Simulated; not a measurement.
# Cd4P6Cl2, PBE: a self-consistent calculation at fixed positions

Program: an electronic-structure code (development build), plane waves with its own PAW datasets. The cell is a known structure type with other elements put in, then strained and with its atoms displaced. It was generated, and needn't be a real material.

## Input

Lengths are in Å, energies in eV and positions fractional. Keys for the starting density, mixing and convergence are left out.

```yaml
crystal:
  lattice:
    - [4.013407, 4.50238, -0.057067]
    - [3.972128, -4.465693, 0.008156]
    - [1.376733, 0.059317, -7.352259]
  atoms:
    - { symbol: Cd, position: [0.154731, 0.835013, 0.98952] }
    - { symbol: Cd, position: [0.849421, 0.149374, 0.510799] }
    - { symbol: Cd, position: [0.630629, 0.35029, 0.93115] }
    - { symbol: Cd, position: [0.355964, 0.667821, 0.436694] }
    - { symbol: P, position: [0.201536, 0.107617, 0.673514] }
    - { symbol: P, position: [0.092012, 0.146901, 0.193172] }
    - { symbol: P, position: [0.053902, 0.458039, 0.991434] }
    - { symbol: P, position: [0.46016, 0.037308, 0.483308] }
    - { symbol: P, position: [0.435127, 0.351838, 0.209221] }
    - { symbol: P, position: [0.352864, 0.414736, 0.700178] }
    - { symbol: Cl, position: [0.617894, 0.882199, 0.930734] }
    - { symbol: Cl, position: [0.85495, 0.634658, 0.417353] }
kpoints:
  mp_grid: { grid: [3, 3, 3], shift: [0.0, 0.0, 0.0] }
magnetization:
  spin_polarized: false
scf:
  occupations: { method: fermi_dirac }
  lower_state_search: "off"
hamiltonian:
  pseudopotentials: { kind: paw }
  xc: pbe
basis:
  ecutwfc: 420
```

## Result

- Free energy: -39712.0691 eV per cell, -3309.3391 eV per atom (its zero depends on the PAW datasets)
- Energy extrapolated to zero smearing: -39712.0683 eV per cell
- Valence electrons: 124
- k-points at the start of the run: 14
- Spin: not polarised

Electrons near each atom are the smooth valence density's integral over a sphere (radii in Å: Cd 1.40, P 1.39, Cl 1.28). The spheres may overlap, only waves up to 11 Å⁻¹ are summed, and the values aren't ionic charges.

| Atom | Electrons |
|---|---|
| Cd 1 | 18.88 |
| Cd 2 | 18.77 |
| Cd 3 | 18.88 |
| Cd 4 | 18.93 |
| P 5 | 5.09 |
| P 6 | 4.54 |
| P 7 | 4.56 |
| P 8 | 4.87 |
| P 9 | 4.57 |
| P 10 | 4.85 |
| Cl 11 | 6.18 |
| Cl 12 | 6.16 |

Long-wave Fourier components of the smooth valence density, as its integral over the cell times exp(-iG·r), in electrons:

| h k l | d, Å | Re | Im |
|---|---|---|---|
| 0 0 1 | 7.343 | -0.69 | 2.10 |
| 1 0 0 | 5.921 | -5.00 | -5.05 |
| 0 1 0 | 5.884 | 0.47 | -1.84 |
| 1 0 1 | 4.998 | -8.28 | -6.55 |
| 0 1 1 | 4.923 | 7.59 | 4.65 |
| 1 -1 0 | 4.484 | -15.0 | -0.87 |
| 0 1 -1 | 4.320 | -12.1 | -1.05 |
| 1 0 -1 | 4.299 | 6.03 | -0.60 |
| 1 1 0 | 3.920 | 47.0 | 0.63 |
| 1 -1 1 | 3.851 | 6.91 | -44.7 |
| 1 -1 -1 | 3.802 | -7.63 | -43.6 |
| 1 1 1 | 3.768 | -1.94 | 6.90 |
| 0 0 2 | 3.672 | 52.8 | 23.8 |
| 1 0 2 | 3.359 | -1.23 | -9.08 |

This state isn't known to be the ground state.
